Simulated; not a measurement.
# Lu2O2Br2, a composed functional: a self-consistent calculation at fixed positions

Program: an electronic-structure code (development build), plane waves with its own PAW datasets. The cell is a known structure type with other elements put in, at an estimated volume. It was generated, and needn't be a real material.

## Input

Lengths are in Å, energies in eV and positions fractional. Keys for the starting density, mixing and convergence are left out.

```yaml
crystal:
  lattice:
    - [3.937644, 0.0, 0.0]
    - [0.0, 3.937644, 0.0]
    - [0.0, 0.0, 7.229229]
  atoms:
    - { symbol: Lu, position: [0.25, 0.25, 0.15763] }
    - { symbol: Lu, position: [0.75, 0.75, 0.84237] }
    - { symbol: O, position: [0.75, 0.25, 0.0] }
    - { symbol: O, position: [0.25, 0.75, 0.0] }
    - { symbol: Br, position: [0.25, 0.25, 0.64087] }
    - { symbol: Br, position: [0.75, 0.75, 0.35913] }
kpoints:
  mp_grid: { grid: [3, 3, 2], shift: [0, 0, 0] }
magnetization:
  spin_polarized: false
scf:
  occupations: { method: cold, width: 0.1314 }
hamiltonian:
  pseudopotentials: { kind: paw }
  xc:
    exchange: pbe
    correlation: pbe
    exx: { coeff: 0.143, omega: 0.109 }
basis:
  ecutwfc: 420
```

## Result

The hybrid ran on the mesh above. Its free energy and density were then corrected to a 5×5×3 mesh, by adding the change that a PBE run showed between the two meshes.

- Free energy: -36179.5664 eV per cell, -6029.9277 eV per atom (its zero depends on the PAW datasets)
- Valence electrons: 76
- k-points at the start of the run: 6
- Spin: not polarised

Electrons near each atom are the smooth valence density's integral over a sphere (radii in Å: Lu 1.40, O 0.95, Br 1.40). The spheres may overlap, only waves up to 11 Å⁻¹ are summed, and the values aren't ionic charges.

| Atom | Electrons |
|---|---|
| Lu 1 | 22.82 |
| Lu 2 | 22.82 |
| O 3 | 5.75 |
| O 4 | 5.75 |
| Br 5 | 6.15 |
| Br 6 | 6.15 |

Long-wave Fourier components of the smooth valence density, as its integral over the cell times exp(-iG·r), in electrons:

| h k l | d, Å | Re | Im |
|---|---|---|---|
| 0 0 1 | 7.229 | 29.1 | 0.00 |
| 0 0 2 | 3.615 | -6.34 | 0.00 |
| 0 1 1 | 3.458 | -25.2 | 0.00 |
| 0 1 -1 | 3.458 | 25.2 | 0.00 |
| 1 0 1 | 3.458 | -25.2 | 0.00 |
| 1 0 -1 | 3.458 | 25.2 | 0.00 |
| 1 1 0 | 2.784 | -29.0 | 0.00 |
| 1 -1 0 | 2.784 | 29.0 | 0.00 |
| 0 1 2 | 2.663 | -33.7 | 0.00 |
| 0 1 -2 | 2.663 | 33.7 | 0.00 |
| 1 0 2 | 2.663 | -33.7 | 0.00 |
| 1 0 -2 | 2.663 | 33.7 | 0.00 |
| 1 1 1 | 2.598 | -6.33 | 0.00 |
| 1 1 -1 | 2.598 | -6.33 | 0.00 |

This state isn't known to be the ground state.
